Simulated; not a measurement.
# Sn3Pd3Mn3, PBE: a self-consistent calculation at fixed positions

Program: an electronic-structure code (development build), plane waves with its own PAW datasets. The cell is a known structure type with other elements put in, at an estimated volume. It was generated, and needn't be a real material.

## Input

Lengths are in Å, energies in eV and positions fractional. Keys for the starting density, mixing and convergence are left out.

```yaml
crystal:
  lattice:
    - [3.467521, 6.005919, 0.0]
    - [-3.467521, 6.005919, 0.0]
    - [0.0, 0.0, 3.736503]
  atoms:
    - { symbol: Sn, position: [0.3333, 0.3334, 0.0] }
    - { symbol: Sn, position: [0.6667, 0.6666, 0.0] }
    - { symbol: Sn, position: [0.0, 0.0, 0.5] }
    - { symbol: Pd, position: [0.2589, 0.7411, 0.0] }
    - { symbol: Pd, position: [0.7411, 0.0, 0.0] }
    - { symbol: Pd, position: [0.0, 0.2589, 0.0] }
    - { symbol: Mn, position: [0.5914, 0.4086, 0.5] }
    - { symbol: Mn, position: [0.4086, 0.0, 0.5] }
    - { symbol: Mn, position: [0.0, 0.5914, 0.5] }
kpoints:
  mp_grid: { grid: [3, 3, 5], shift: [0.0, 0.0, 0.0] }
magnetization:
  spin_polarized: false
scf:
  occupations: { method: fermi_dirac }
  lower_state_search: "off"
hamiltonian:
  pseudopotentials: { kind: paw }
  xc: pbe
basis:
  ecutwfc: 420
```

## Result

- Free energy: -50684.7160 eV per cell, -5631.6351 eV per atom (its zero depends on the PAW datasets)
- Energy extrapolated to zero smearing: -50684.3902 eV per cell
- Valence electrons: 141
- k-points at the start of the run: 12
- Spin: not polarised

Electrons near each atom are the smooth valence density's integral over a sphere (radii in Å: Sn 1.40, Pd 1.40, Mn 1.40). The spheres may overlap, only waves up to 11 Å⁻¹ are summed, and the values aren't ionic charges.

| Atom | Electrons |
|---|---|
| Sn 1 | 12.48 |
| Sn 2 | 12.48 |
| Sn 3 | 12.62 |
| Pd 4 | 17.46 |
| Pd 5 | 17.46 |
| Pd 6 | 17.46 |
| Mn 7 | 14.18 |
| Mn 8 | 14.17 |
| Mn 9 | 14.18 |

Long-wave Fourier components of the smooth valence density, as its integral over the cell times exp(-iG·r), in electrons:

| h k l | d, Å | Re | Im |
|---|---|---|---|
| 0 1 0 | 6.006 | 5.03 | 0.00 |
| 1 0 0 | 6.006 | 5.05 | 0.00 |
| 1 1 0 | 6.006 | 5.05 | 0.00 |
| 0 0 1 | 3.736 | 15.0 | 0.00 |
| 1 -1 0 | 3.467 | -1.24 | 4.70 |
| 1 2 0 | 3.467 | -1.24 | 4.70 |
| 2 1 0 | 3.467 | -1.24 | -4.70 |
| 0 1 1 | 3.173 | 1.01 | 0.00 |
| 0 1 -1 | 3.173 | 1.01 | 0.00 |
| 1 0 1 | 3.173 | 1.02 | 0.00 |
| 1 0 -1 | 3.173 | 1.02 | 0.00 |
| 1 1 1 | 3.173 | 1.02 | 0.00 |
| 1 1 -1 | 3.173 | 1.02 | 0.00 |
| 0 2 0 | 3.003 | 7.35 | 0.00 |

This state isn't known to be the ground state.
